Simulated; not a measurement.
# Cs2Tb2Pt2Te6, r2SCAN: a self-consistent calculation at fixed positions

Program: an electronic-structure code (development build), plane waves with its own PAW datasets. The cell is a known structure type with other elements put in, then strained and with its atoms displaced. It was generated, and needn't be a real material.

## Input

Lengths are in Å, energies in eV and positions fractional. Keys for the starting density, mixing and convergence are left out.

```yaml
crystal:
  lattice:
    - [4.238119, 0.065148, 0.012952]
    - [1.995372, -8.277176, -0.015217]
    - [-0.034339, -0.030293, -11.089813]
  atoms:
    - { symbol: Cs, position: [0.658623, 0.51967, 0.743416] }
    - { symbol: Cs, position: [0.355019, 0.475128, 0.24954] }
    - { symbol: Tb, position: [0.97184, 0.014675, 0.005679] }
    - { symbol: Tb, position: [0.93867, 0.023881, 0.495948] }
    - { symbol: Pt, position: [0.49224, 0.098522, 0.756575] }
    - { symbol: Pt, position: [0.481645, 0.91841, 0.274154] }
    - { symbol: Te, position: [0.337913, 0.214926, 0.942578] }
    - { symbol: Te, position: [0.66674, 0.760727, 0.430446] }
    - { symbol: Te, position: [0.627778, 0.782154, 0.040187] }
    - { symbol: Te, position: [0.395649, 0.238816, 0.567065] }
    - { symbol: Te, position: [0.066449, 0.877942, 0.738827] }
    - { symbol: Te, position: [0.911122, 0.127743, 0.21954] }
kpoints:
  mp_grid: { grid: [4, 2, 2], shift: [0.0, 0.0, 0.5] }
magnetization:
  spin_polarized: false
scf:
  occupations: { method: fermi_dirac }
  lower_state_search: standard
hamiltonian:
  pseudopotentials: { kind: paw }
  xc: r2scan
basis:
  ecutwfc: 500
```

## Result

- Free energy: -98324.8541 eV per cell, -8193.7378 eV per atom (its zero depends on the PAW datasets)
- Energy extrapolated to zero smearing: -98324.6781 eV per cell
- Valence electrons: 188
- k-points at the start of the run: 8
- Spin: not polarised

Electrons near each atom are the smooth valence density's integral over a sphere (radii in Å: Cs 1.40, Tb 1.40, Pt 1.40, Te 1.40). The spheres may overlap, only waves up to 11 Å⁻¹ are summed, and the values aren't ionic charges.

| Atom | Electrons |
|---|---|
| Cs 1 | 6.71 |
| Cs 2 | 6.70 |
| Tb 3 | 17.19 |
| Tb 4 | 16.91 |
| Pt 5 | 17.31 |
| Pt 6 | 17.23 |
| Te 7 | 14.51 |
| Te 8 | 14.52 |
| Te 9 | 14.21 |
| Te 10 | 14.44 |
| Te 11 | 14.16 |
| Te 12 | 14.33 |

Long-wave Fourier components of the smooth valence density, as its integral over the cell times exp(-iG·r), in electrons:

| h k l | d, Å | Re | Im |
|---|---|---|---|
| 0 0 1 | 11.089 | 0.95 | 0.66 |
| 0 1 0 | 8.307 | 77.1 | -6.28 |
| 0 1 1 | 6.665 | 19.4 | -3.58 |
| 0 1 -1 | 6.632 | -11.6 | -1.70 |
| 0 0 2 | 5.545 | 3.13 | 0.72 |
| 0 1 2 | 4.623 | -3.50 | 0.17 |
| 0 1 -2 | 4.601 | 13.2 | -1.80 |
| 0 2 0 | 4.153 | 3.07 | -8.21 |
| 1 0 0 | 4.135 | -14.6 | 8.83 |
| 1 1 0 | 4.076 | -7.13 | 6.05 |
| 0 2 1 | 3.896 | 7.47 | -7.05 |
| 1 0 -1 | 3.884 | -11.4 | -3.73 |
| 0 2 -1 | 3.883 | -7.38 | -0.54 |
| 1 0 1 | 3.866 | 18.7 | -6.16 |

This state isn't known to be the ground state.
